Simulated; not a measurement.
# S6, r2SCAN: a self-consistent calculation at fixed positions

Program: an electronic-structure code (development build), plane waves with its own PAW datasets. The cell is a known structure type with other elements put in, then strained and with its atoms displaced. It was generated, and needn't be a real material.

## Input

Lengths are in Å, energies in eV and positions fractional. Keys for the starting density, mixing and convergence are left out.

```yaml
crystal:
  lattice:
    - [5.207834, 2.976247, 1.333706]
    - [-5.204106, 2.944563, 1.389751]
    - [-0.025575, -5.916843, 1.352936]
  atoms:
    - { symbol: S, position: [0.279498, 0.161809, 0.923017] }
    - { symbol: S, position: [0.915337, 0.279235, 0.154761] }
    - { symbol: S, position: [0.159631, 0.912457, 0.27573] }
    - { symbol: S, position: [0.724741, 0.844734, 0.088329] }
    - { symbol: S, position: [0.081096, 0.711621, 0.831631] }
    - { symbol: S, position: [0.834554, 0.083208, 0.715933] }
kpoints:
  mp_grid: { grid: [5, 5, 5], shift: [0.0, 0.5, 0.5] }
magnetization:
  spin_polarized: false
scf:
  occupations: { method: fermi_dirac }
  lower_state_search: "off"
hamiltonian:
  pseudopotentials: { kind: paw }
  xc: r2scan
basis:
  ecutwfc: 500
```

## Result

- Free energy: -5434.0457 eV per cell, -905.6743 eV per atom (its zero depends on the PAW datasets)
- Energy extrapolated to zero smearing: -5434.0456 eV per cell
- Valence electrons: 36
- k-points at the start of the run: 63
- Spin: not polarised

Electrons near each atom are the smooth valence density's integral over a sphere (radii in Å: S 1.32). The spheres may overlap, only waves up to 11 Å⁻¹ are summed, and the values aren't ionic charges.

| Atom | Electrons |
|---|---|
| S 1 | 5.32 |
| S 2 | 5.37 |
| S 3 | 5.33 |
| S 4 | 5.33 |
| S 5 | 5.33 |
| S 6 | 5.35 |

Long-wave Fourier components of the smooth valence density, as its integral over the cell times exp(-iG·r), in electrons:

| h k l | d, Å | Re | Im |
|---|---|---|---|
| 1 -1 0 | 5.206 | 0.75 | 0.14 |
| 1 0 -1 | 5.159 | 1.26 | -0.17 |
| 0 1 -1 | 5.131 | 1.03 | -0.01 |
| 0 1 0 | 3.724 | 7.93 | -0.05 |
| 1 0 0 | 3.702 | 8.04 | 0.13 |
| 0 0 1 | 3.701 | 7.98 | -0.09 |
| 1 -1 -1 | 3.034 | 1.35 | 0.26 |
| 1 1 -1 | 3.005 | 1.16 | -0.02 |
| 2 -1 -1 | 3.002 | -5.32 | 0.03 |
| 1 -1 1 | 2.999 | 1.16 | -0.25 |
| 1 -2 1 | 2.986 | -5.08 | -0.08 |
| 1 1 -2 | 2.959 | -5.18 | -0.22 |
| 1 -2 0 | 2.626 | -0.41 | 0.23 |
| 0 2 -1 | 2.607 | -9.87 | -0.04 |

This state isn't known to be the ground state.
